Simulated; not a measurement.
# Se8Ge6, r2SCAN: a self-consistent calculation at fixed positions

Program: an electronic-structure code (development build), plane waves with its own PAW datasets. The cell is a known structure type with other elements put in, then strained and with its atoms displaced. It was generated, and needn't be a real material.

## Input

Lengths are in Å, energies in eV and positions fractional. Keys for the starting density, mixing and convergence are left out.

```yaml
crystal:
  lattice:
    - [-4.211049, 4.21231, 4.203753]
    - [4.258368, -4.220853, 4.259614]
    - [4.210597, 4.220401, -4.212295]
  atoms:
    - { symbol: Se, position: [0.190361, 0.164362, 0.186819] }
    - { symbol: Se, position: [0.861778, 0.523951, 0.005502] }
    - { symbol: Se, position: [0.51619, 0.022591, 0.329747] }
    - { symbol: Se, position: [0.010492, 0.818264, 0.503062] }
    - { symbol: Se, position: [0.400196, 0.554319, 0.001778] }
    - { symbol: Se, position: [0.641638, 0.655838, 0.629493] }
    - { symbol: Se, position: [0.007849, 0.287227, 0.466495] }
    - { symbol: Se, position: [0.439115, 0.006905, 0.863629] }
    - { symbol: Ge, position: [0.246983, 0.661303, 0.411792] }
    - { symbol: Ge, position: [0.373616, 0.238975, 0.646773] }
    - { symbol: Ge, position: [0.737637, 0.853168, 0.044338] }
    - { symbol: Ge, position: [0.090417, 0.738465, 0.878603] }
    - { symbol: Ge, position: [0.614033, 0.336987, 0.243711] }
    - { symbol: Ge, position: [0.893602, 0.156641, 0.766957] }
kpoints:
  mp_grid: { grid: [3, 3, 3], shift: [0.0, 0.5, 0.5] }
magnetization:
  spin_polarized: false
scf:
  occupations: { method: fermi_dirac }
  lower_state_search: "off"
hamiltonian:
  pseudopotentials: { kind: paw }
  xc: r2scan
total_charge: -2
basis:
  ecutwfc: 500
```

## Result

- Free energy: -69620.2137 eV per cell, -4972.8724 eV per atom (its zero depends on the PAW datasets)
- Energy extrapolated to zero smearing: -69620.1138 eV per cell
- Valence electrons: 214
- k-points at the start of the run: 14
- Spin: not polarised

Electrons near each atom are the smooth valence density's integral over a sphere (radii in Å: Se 1.40, Ge 1.40). The spheres may overlap, only waves up to 11 Å⁻¹ are summed, and the values aren't ionic charges.

| Atom | Electrons |
|---|---|
| Se 1 | 15.01 |
| Se 2 | 15.11 |
| Se 3 | 15.07 |
| Se 4 | 15.10 |
| Se 5 | 15.07 |
| Se 6 | 15.07 |
| Se 7 | 14.99 |
| Se 8 | 15.14 |
| Ge 9 | 12.63 |
| Ge 10 | 12.63 |
| Ge 11 | 12.74 |
| Ge 12 | 12.67 |
| Ge 13 | 12.76 |
| Ge 14 | 12.47 |

Long-wave Fourier components of the smooth valence density, as its integral over the cell times exp(-iG·r), in electrons:

| h k l | d, Å | Re | Im |
|---|---|---|---|
| 0 1 0 | 6.020 | 4.07 | 2.51 |
| 0 1 -1 | 5.979 | 7.68 | 8.71 |
| 1 -1 0 | 5.976 | 0.49 | -11.7 |
| 0 0 1 | 5.975 | 3.15 | 0.52 |
| 1 0 0 | 5.968 | -3.67 | -4.92 |
| 1 0 -1 | 5.953 | -6.06 | 3.59 |
| 1 -1 -1 | 4.234 | 0.33 | -9.73 |
| 1 1 -1 | 4.231 | -10.4 | -2.58 |
| 1 -1 1 | 4.216 | -1.14 | 1.86 |
| 1 -2 0 | 3.469 | -17.6 | 1.85 |
| 0 2 -1 | 3.469 | 25.6 | 4.68 |
| 0 1 1 | 3.466 | -18.5 | 10.6 |
| 1 1 0 | 3.464 | -11.9 | -0.22 |
| 1 -2 1 | 3.456 | 25.4 | -15.4 |

This state isn't known to be the ground state.
